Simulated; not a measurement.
# Sb2Au2Na4, r2SCAN: a self-consistent calculation at fixed positions

Program: an electronic-structure code (development build), plane waves with its own PAW datasets. The cell matches entry 7209394 of the Crystallography Open Database, at 0.984 times its volume per atom.

## Input

Lengths are in Å, energies in eV and positions fractional. Keys for the starting density, mixing and convergence are left out.

```yaml
crystal:
  lattice:
    - [4.614818, 3.760885, 0.0]
    - [4.614818, -3.760885, 0.0]
    - [0.0, 0.0, -5.809925]
  atoms:
    - { symbol: Sb, position: [0.2076, 0.7924, 0.75] }
    - { symbol: Sb, position: [0.7924, 0.2076, 0.25] }
    - { symbol: Au, position: [0.5, 0.5, 0.0] }
    - { symbol: Au, position: [0.5, 0.5, 0.5] }
    - { symbol: Na, position: [0.6614, 0.9836, 0.75] }
    - { symbol: Na, position: [0.3386, 0.0164, 0.25] }
    - { symbol: Na, position: [0.9836, 0.6614, 0.25] }
    - { symbol: Na, position: [0.0164, 0.3386, 0.75] }
kpoints:
  mp_grid: { grid: [3, 3, 3], shift: [0.0, 0.0, 0.5] }
magnetization:
  spin_polarized: false
scf:
  occupations: { method: methfessel_paxton, width: 0.209 }
  lower_state_search: "off"
hamiltonian:
  pseudopotentials: { kind: paw }
  xc: r2scan
basis:
  ecutwfc: 500
```

## Result

- Free energy: -45284.1814 eV per cell, -5660.5227 eV per atom (its zero depends on the PAW datasets)
- Energy extrapolated to zero smearing: -45284.1814 eV per cell
- Valence electrons: 104
- k-points at the start of the run: 8
- Spin: not polarised

Electrons near each atom are the smooth valence density's integral over a sphere (radii in Å: Sb 1.40, Au 1.40, Na 1.40). The spheres may overlap, only waves up to 11 Å⁻¹ are summed, and the values aren't ionic charges.

| Atom | Electrons |
|---|---|
| Sb 1 | 13.26 |
| Sb 2 | 13.26 |
| Au 3 | 17.92 |
| Au 4 | 17.92 |
| Na 5 | 8.24 |
| Na 6 | 8.24 |
| Na 7 | 8.24 |
| Na 8 | 8.24 |

Long-wave Fourier components of the smooth valence density, as its integral over the cell times exp(-iG·r), in electrons:

| h k l | d, Å | Re | Im |
|---|---|---|---|
| 0 1 0 | 5.831 | -18.9 | 0.00 |
| 1 0 0 | 5.831 | -18.9 | 0.00 |
| 1 1 0 | 4.615 | 35.5 | 0.00 |
| 0 1 1 | 4.116 | -10.4 | 0.00 |
| 0 1 -1 | 4.116 | 10.4 | 0.00 |
| 1 0 1 | 4.116 | 10.4 | 0.00 |
| 1 0 -1 | 4.116 | -10.4 | 0.00 |
| 1 -1 0 | 3.761 | -3.14 | 0.00 |
| 1 -1 1 | 3.157 | -14.7 | 0.00 |
| 1 -1 -1 | 3.157 | 14.7 | 0.00 |
| 0 2 0 | 2.915 | 15.1 | 0.00 |
| 2 0 0 | 2.915 | 15.1 | 0.00 |
| 0 0 2 | 2.905 | -20.8 | 0.00 |
| 1 2 0 | 2.848 | -31.4 | 0.00 |

This state isn't known to be the ground state.
